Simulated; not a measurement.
# Li2Sm2Cl6, PBE: a self-consistent calculation at fixed positions

Program: an electronic-structure code (development build), plane waves with its own PAW datasets. The cell is a known structure type with other elements put in, at an estimated volume. It was generated, and needn't be a real material.

## Input

Lengths are in Å, energies in eV and positions fractional. Keys for the starting density, mixing and convergence are left out.

```yaml
crystal:
  lattice:
    - [6.78794315, 0.0, 0.0]
    - [-3.39397208, 5.87853779, 0.0]
    - [-3.39397208, 1.95951226, 6.39452937]
  atoms:
    - { symbol: Li, position: [0.1449, 0.8551, 0.4347] }
    - { symbol: Li, position: [0.8551, 0.1449, 0.5653] }
    - { symbol: Sm, position: [0.3407, 0.6593, 0.0221] }
    - { symbol: Sm, position: [0.6593, 0.3407, 0.9779] }
    - { symbol: Cl, position: [0.449, 0.9328, 0.2331] }
    - { symbol: Cl, position: [0.0672, 0.2831, 0.2331] }
    - { symbol: Cl, position: [0.7169, 0.551, 0.2331] }
    - { symbol: Cl, position: [0.551, 0.0672, 0.7669] }
    - { symbol: Cl, position: [0.9328, 0.7169, 0.7669] }
    - { symbol: Cl, position: [0.2831, 0.449, 0.7669] }
kpoints:
  mp_grid: { grid: [3, 3, 3], shift: [0.0, 0.0, 0.0] }
magnetization:
  spin_polarized: true
scf:
  occupations: { method: fermi_dirac }
hamiltonian:
  pseudopotentials: { kind: paw }
  xc: pbe
basis:
  ecutwfc: 420
```

## Result

- Free energy: -23394.2166 eV per cell, -2339.4217 eV per atom (its zero depends on the PAW datasets)
- Energy extrapolated to zero smearing: -23394.0002 eV per cell
- Valence electrons: 80
- k-points at the start of the run: 14 (the crystal's symmetry wasn't imposed)
- Spin: collinear
- Total spin moment of the cell: about 12.0 μB

Electrons near each atom are the smooth valence density's integral over a sphere (radii in Å: Li 1.40, Sm 1.40, Cl 1.28). The spheres may overlap, only waves up to 11 Å⁻¹ are summed, and the values aren't ionic charges. The spin moments are the program's own, from other spheres that don't overlap.

| Atom | Electrons | Spin moment, μB |
|---|---|---|
| Li 1 | 2.25 | 0.01 |
| Li 2 | 2.25 | 0.01 |
| Sm 3 | 14.02 | 5.62 |
| Sm 4 | 14.02 | 5.62 |
| Cl 5 | 6.32 | 0.00 |
| Cl 6 | 6.32 | 0.00 |
| Cl 7 | 6.32 | 0.00 |
| Cl 8 | 6.32 | 0.00 |
| Cl 9 | 6.32 | 0.00 |
| Cl 10 | 6.32 | 0.00 |

Long-wave Fourier components of the smooth valence density, as its integral over the cell times exp(-iG·r), in electrons:

| h k l | d, Å | Re | Im |
|---|---|---|---|
| 0 0 1 | 6.394 | 26.3 | 0.00 |
| 0 1 0 | 5.621 | -14.0 | 0.00 |
| 1 -1 -1 | 5.621 | -14.0 | 0.00 |
| 1 0 0 | 5.621 | -14.0 | 0.00 |
| 0 1 1 | 5.012 | -14.5 | 0.00 |
| 1 -1 0 | 5.012 | -14.5 | 0.00 |
| 1 0 -1 | 5.012 | -14.5 | 0.00 |
| 0 1 -1 | 3.716 | -15.0 | 0.00 |
| 1 -1 -2 | 3.716 | -15.0 | 0.00 |
| 1 0 1 | 3.716 | -15.0 | 0.00 |
| 1 -2 -1 | 3.394 | 11.5 | 0.00 |
| 1 1 0 | 3.394 | 11.5 | 0.00 |
| 2 -1 -1 | 3.394 | 11.5 | 0.00 |
| 0 1 2 | 3.213 | -4.62 | 0.00 |

This state isn't known to be the ground state. An open f shell has many self-consistent states, and a run often ends in a higher one.
